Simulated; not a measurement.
# Au5PdSn6K2, r2SCAN: a self-consistent calculation at fixed positions

Program: an electronic-structure code (development build), plane waves with its own PAW datasets. The cell is a crystal's, with a point defect. It was generated, and needn't be a real material.

## Input

Lengths are in Å, energies in eV and positions fractional. Keys for the starting density, mixing and convergence are left out.

```yaml
crystal:
  lattice:
    - [4.599979, 0.092158, -0.027742]
    - [0.151415, 7.697276, -0.161995]
    - [-0.055173, -0.196087, 9.358839]
  atoms:
    - { symbol: Au, position: [0.225018, 0.246807, 0.03051] }
    - { symbol: Pd, position: [0.784343, 0.773718, 0.898959] }
    - { symbol: Au, position: [0.215608, 0.509314, 0.586099] }
    - { symbol: Au, position: [0.253619, 0.905188, 0.597346] }
    - { symbol: Au, position: [0.815405, 0.444318, 0.36397] }
    - { symbol: Au, position: [0.75291, 0.047625, 0.446249] }
    - { symbol: Sn, position: [0.263259, 0.250031, 0.383557] }
    - { symbol: Sn, position: [0.791732, 0.72474, 0.628873] }
    - { symbol: Sn, position: [0.297183, 0.551485, 0.871404] }
    - { symbol: Sn, position: [0.363631, 0.962892, 0.85318] }
    - { symbol: Sn, position: [0.738751, 0.491404, 0.142271] }
    - { symbol: Sn, position: [0.785774, 0.050986, 0.133352] }
    - { symbol: K, position: [0.260714, 0.772039, 0.279717] }
    - { symbol: K, position: [0.770634, 0.242883, 0.764711] }
kpoints:
  mp_grid: { grid: [4, 3, 2], shift: [0.5, 0.5, 0.5] }
magnetization:
  spin_polarized: false
scf:
  occupations: { method: gaussian, width: 0.1727 }
  lower_state_search: "off"
hamiltonian:
  pseudopotentials: { kind: paw }
  xc: r2scan
basis:
  ecutwfc: 500
```

## Result

- Free energy: -112119.7164 eV per cell, -8008.5512 eV per atom (its zero depends on the PAW datasets)
- Energy extrapolated to zero smearing: -112119.6914 eV per cell
- Valence electrons: 215
- k-points at the start of the run: 12
- Spin: not polarised

Electrons near each atom are the smooth valence density's integral over a sphere (radii in Å: Au 1.40, Pd 1.40, Sn 1.40, K 1.40). The spheres may overlap, only waves up to 11 Å⁻¹ are summed, and the values aren't ionic charges.

| Atom | Electrons |
|---|---|
| Au 1 | 17.89 |
| Pd 2 | 17.47 |
| Au 3 | 18.02 |
| Au 4 | 18.05 |
| Au 5 | 18.34 |
| Au 6 | 17.86 |
| Sn 7 | 12.30 |
| Sn 8 | 12.40 |
| Sn 9 | 12.23 |
| Sn 10 | 12.48 |
| Sn 11 | 12.66 |
| Sn 12 | 12.15 |
| K 13 | 7.89 |
| K 14 | 7.90 |

Long-wave Fourier components of the smooth valence density, as its integral over the cell times exp(-iG·r), in electrons:

| h k l | d, Å | Re | Im |
|---|---|---|---|
| 0 0 1 | 9.352 | -13.1 | 7.65 |
| 0 1 0 | 7.688 | -0.69 | 0.75 |
| 0 1 -1 | 6.064 | 35.3 | -10.9 |
| 0 1 1 | 5.821 | -33.2 | 3.43 |
| 0 0 2 | 4.676 | 21.9 | 8.91 |
| 1 0 0 | 4.597 | 8.67 | 0.89 |
| 1 0 -1 | 4.143 | -29.7 | 9.38 |
| 1 0 1 | 4.108 | 14.0 | -3.76 |
| 0 1 -2 | 4.071 | 1.90 | -11.1 |
| 1 1 0 | 4.016 | -18.2 | 1.87 |
| 0 1 2 | 3.923 | 15.4 | -9.29 |
| 1 -1 0 | 3.879 | -0.19 | 6.30 |
| 0 2 0 | 3.844 | 17.5 | 7.77 |
| 1 1 -1 | 3.732 | -2.14 | 1.56 |

This state isn't known to be the ground state.
